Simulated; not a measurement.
# Te4Au2Cl2, PBE: a self-consistent calculation at fixed positions

Program: an electronic-structure code (development build), plane waves with its own PAW datasets. The cell is strained, with displaced atoms. It was generated, and needn't be a real material.

## Input

Lengths are in Å, energies in eV and positions fractional. Keys for the starting density, mixing and convergence are left out.

```yaml
crystal:
  lattice:
    - [4.008518, -0.024258, -0.037405]
    - [2.040063, -6.101362, -0.010649]
    - [0.081631, 0.011908, -8.65957]
  atoms:
    - { symbol: Te, position: [0.600854, 0.749834, 0.921376] }
    - { symbol: Te, position: [0.348425, 0.215266, 0.443057] }
    - { symbol: Te, position: [0.405314, 0.235888, 0.03914] }
    - { symbol: Te, position: [0.595446, 0.741311, 0.547302] }
    - { symbol: Au, position: [0.048507, 0.829782, 0.761307] }
    - { symbol: Au, position: [0.879524, 0.195145, 0.256439] }
    - { symbol: Cl, position: [0.829766, 0.319272, 0.734744] }
    - { symbol: Cl, position: [0.164101, 0.690099, 0.261103] }
kpoints:
  mp_grid: { grid: [5, 3, 2], shift: [0.0, 0.5, 0.0] }
magnetization:
  spin_polarized: false
scf:
  occupations: { method: fermi_dirac }
  lower_state_search: "off"
hamiltonian:
  pseudopotentials: { kind: paw }
  xc: pbe
basis:
  ecutwfc: 420
```

## Result

- Free energy: -56378.3201 eV per cell, -7047.2900 eV per atom (its zero depends on the PAW datasets)
- Energy extrapolated to zero smearing: -56378.2971 eV per cell
- Valence electrons: 116
- k-points at the start of the run: 16
- Spin: not polarised

Electrons near each atom are the smooth valence density's integral over a sphere (radii in Å: Te 1.40, Au 1.40, Cl 1.28). The spheres may overlap, only waves up to 11 Å⁻¹ are summed, and the values aren't ionic charges.

| Atom | Electrons |
|---|---|
| Te 1 | 14.15 |
| Te 2 | 14.07 |
| Te 3 | 13.96 |
| Te 4 | 13.93 |
| Au 5 | 18.06 |
| Au 6 | 17.96 |
| Cl 7 | 6.15 |
| Cl 8 | 6.13 |

Long-wave Fourier components of the smooth valence density, as its integral over the cell times exp(-iG·r), in electrons:

| h k l | d, Å | Re | Im |
|---|---|---|---|
| 0 0 1 | 8.658 | -1.14 | 2.46 |
| 0 1 0 | 6.089 | 12.4 | -0.58 |
| 0 1 -1 | 4.987 | 35.5 | -0.39 |
| 0 1 1 | 4.974 | -35.7 | 0.57 |
| 0 0 2 | 4.329 | -3.54 | 8.49 |
| 1 1 0 | 3.821 | -1.69 | -2.17 |
| 1 0 0 | 3.793 | -5.84 | 2.96 |
| 0 1 -2 | 3.533 | -2.23 | -4.56 |
| 0 1 2 | 3.523 | -8.32 | 1.01 |
| 1 1 1 | 3.518 | 3.84 | 4.24 |
| 1 0 1 | 3.499 | -5.12 | 1.88 |
| 1 1 -1 | 3.474 | 0.45 | 7.99 |
| 1 0 -1 | 3.451 | 1.59 | 0.86 |
| 0 2 0 | 3.044 | -57.2 | -3.92 |

This state isn't known to be the ground state.
